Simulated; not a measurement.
# SCs2F6, r2SCAN: a self-consistent calculation at fixed positions

Program: an electronic-structure code (development build), plane waves with its own PAW datasets. The cell is a known structure type with other elements put in, at an estimated volume. It was generated, and needn't be a real material.

## Input

Lengths are in Å, energies in eV and positions fractional. Keys for the starting density, mixing and convergence are left out.

```yaml
crystal:
  lattice:
    - [0.0, 4.46913, 4.46913]
    - [4.46913, 0.0, 4.46913]
    - [4.46913, 4.46913, 0.0]
  atoms:
    - { symbol: S, position: [0.0, 0.0, 0.0] }
    - { symbol: Cs, position: [0.25, 0.25, 0.25] }
    - { symbol: Cs, position: [0.75, 0.75, 0.75] }
    - { symbol: F, position: [0.79, 0.21, 0.21] }
    - { symbol: F, position: [0.21, 0.79, 0.21] }
    - { symbol: F, position: [0.21, 0.79, 0.79] }
    - { symbol: F, position: [0.79, 0.21, 0.79] }
    - { symbol: F, position: [0.21, 0.21, 0.79] }
    - { symbol: F, position: [0.79, 0.79, 0.21] }
kpoints:
  mp_grid: { grid: [4, 4, 4], shift: [0.0, 0.0, 0.0] }
magnetization:
  spin_polarized: false
scf:
  occupations: { method: methfessel_paxton, width: 0.0167 }
  lower_state_search: "off"
hamiltonian:
  pseudopotentials: { kind: paw }
  xc: r2scan
basis:
  ecutwfc: 500
```

## Result

- Free energy: -17138.9759 eV per cell, -1904.3307 eV per atom (its zero depends on the PAW datasets)
- Energy extrapolated to zero smearing: -17138.9759 eV per cell
- Valence electrons: 66
- k-points at the start of the run: 8
- Spin: not polarised

Electrons near each atom are the smooth valence density's integral over a sphere (radii in Å: S 1.32, Cs 1.40, F 0.96). The spheres may overlap, only waves up to 11 Å⁻¹ are summed, and the values aren't ionic charges.

| Atom | Electrons |
|---|---|
| S 1 | 5.72 |
| Cs 2 | 6.69 |
| Cs 3 | 6.69 |
| F 4 | 6.70 |
| F 5 | 6.70 |
| F 6 | 6.70 |
| F 7 | 6.70 |
| F 8 | 6.70 |
| F 9 | 6.70 |

Long-wave Fourier components of the smooth valence density, as its integral over the cell times exp(-iG·r), in electrons:

| h k l | d, Å | Re | Im |
|---|---|---|---|
| 0 0 1 | 5.160 | 13.8 | 0.00 |
| 0 1 0 | 5.160 | 13.8 | 0.00 |
| 1 0 0 | 5.160 | 13.8 | 0.00 |
| 1 1 1 | 5.160 | 13.8 | 0.00 |
| 0 1 1 | 4.469 | 7.34 | 0.00 |
| 1 0 1 | 4.469 | 7.34 | 0.00 |
| 1 1 0 | 4.469 | 7.34 | 0.00 |
| 0 1 -1 | 3.160 | 0.53 | 0.00 |
| 1 0 -1 | 3.160 | 0.53 | 0.00 |
| 1 1 2 | 3.160 | 0.53 | 0.00 |
| 1 2 1 | 3.160 | 0.53 | 0.00 |
| 1 -1 0 | 3.160 | 0.53 | 0.00 |
| 2 1 1 | 3.160 | 0.53 | 0.00 |
| 0 1 2 | 2.695 | -0.15 | 0.00 |

This state isn't known to be the ground state.
